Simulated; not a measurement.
# SbK2, r2SCAN: a self-consistent calculation at fixed positions

Program: an electronic-structure code (development build), plane waves with its own PAW datasets. The cell is a crystal's, with a point defect. It was generated, and needn't be a real material.

## Input

Lengths are in Å, energies in eV and positions fractional. Keys for the starting density, mixing and convergence are left out.

```yaml
crystal:
  lattice:
    - [4.251293, 2.577256, 0.001177]
    - [4.250218, -2.575483, 0.000413]
    - [1.202104, -2.577396, -8.633454]
  atoms:
    - { symbol: Sb, position: [0.741007, 0.54365, 0.25351] }
    - { symbol: K, position: [0.990017, 0.017226, 0.99067] }
    - { symbol: K, position: [0.47705, 0.973091, 0.515724] }
kpoints:
  mp_grid: { grid: [4, 4, 2], shift: [0.5, 0.0, 0.0] }
magnetization:
  spin_polarized: false
scf:
  occupations: { method: fermi_dirac }
  lower_state_search: "off"
hamiltonian:
  pseudopotentials: { kind: paw }
  xc: r2scan
basis:
  ecutwfc: 500
```

## Result

- Free energy: -9584.3015 eV per cell, -3194.7672 eV per atom (its zero depends on the PAW datasets)
- Energy extrapolated to zero smearing: -9584.2526 eV per cell
- Valence electrons: 33
- k-points at the start of the run: 16
- Spin: not polarised

Electrons near each atom are the smooth valence density's integral over a sphere (radii in Å: Sb 1.40, K 1.40). The spheres may overlap, only waves up to 11 Å⁻¹ are summed, and the values aren't ionic charges.

| Atom | Electrons |
|---|---|
| Sb 1 | 12.95 |
| K 2 | 7.81 |
| K 3 | 7.81 |

Long-wave Fourier components of the smooth valence density, as its integral over the cell times exp(-iG·r), in electrons:

| h k l | d, Å | Re | Im |
|---|---|---|---|
| 0 0 1 | 8.633 | -0.29 | -13.0 |
| 1 0 0 | 4.335 | -0.59 | 10.9 |
| 0 1 1 | 4.334 | 3.35 | 10.2 |
| 0 0 2 | 4.317 | 1.59 | -0.02 |
| 1 1 0 | 4.210 | -2.14 | -13.3 |
| 1 0 -1 | 4.189 | 1.33 | 0.67 |
| 0 1 0 | 4.187 | 1.79 | 3.40 |
| 1 1 1 | 4.008 | 1.64 | 3.99 |
| 1 0 1 | 3.621 | 21.7 | 1.32 |
| 0 1 2 | 3.621 | 21.2 | -3.29 |
| 1 1 -1 | 3.594 | 20.9 | -0.26 |
| 1 0 -2 | 3.379 | 1.29 | -11.8 |
| 0 1 -1 | 3.377 | -2.28 | -11.7 |
| 1 1 2 | 3.246 | 2.44 | 8.83 |

This state isn't known to be the ground state.
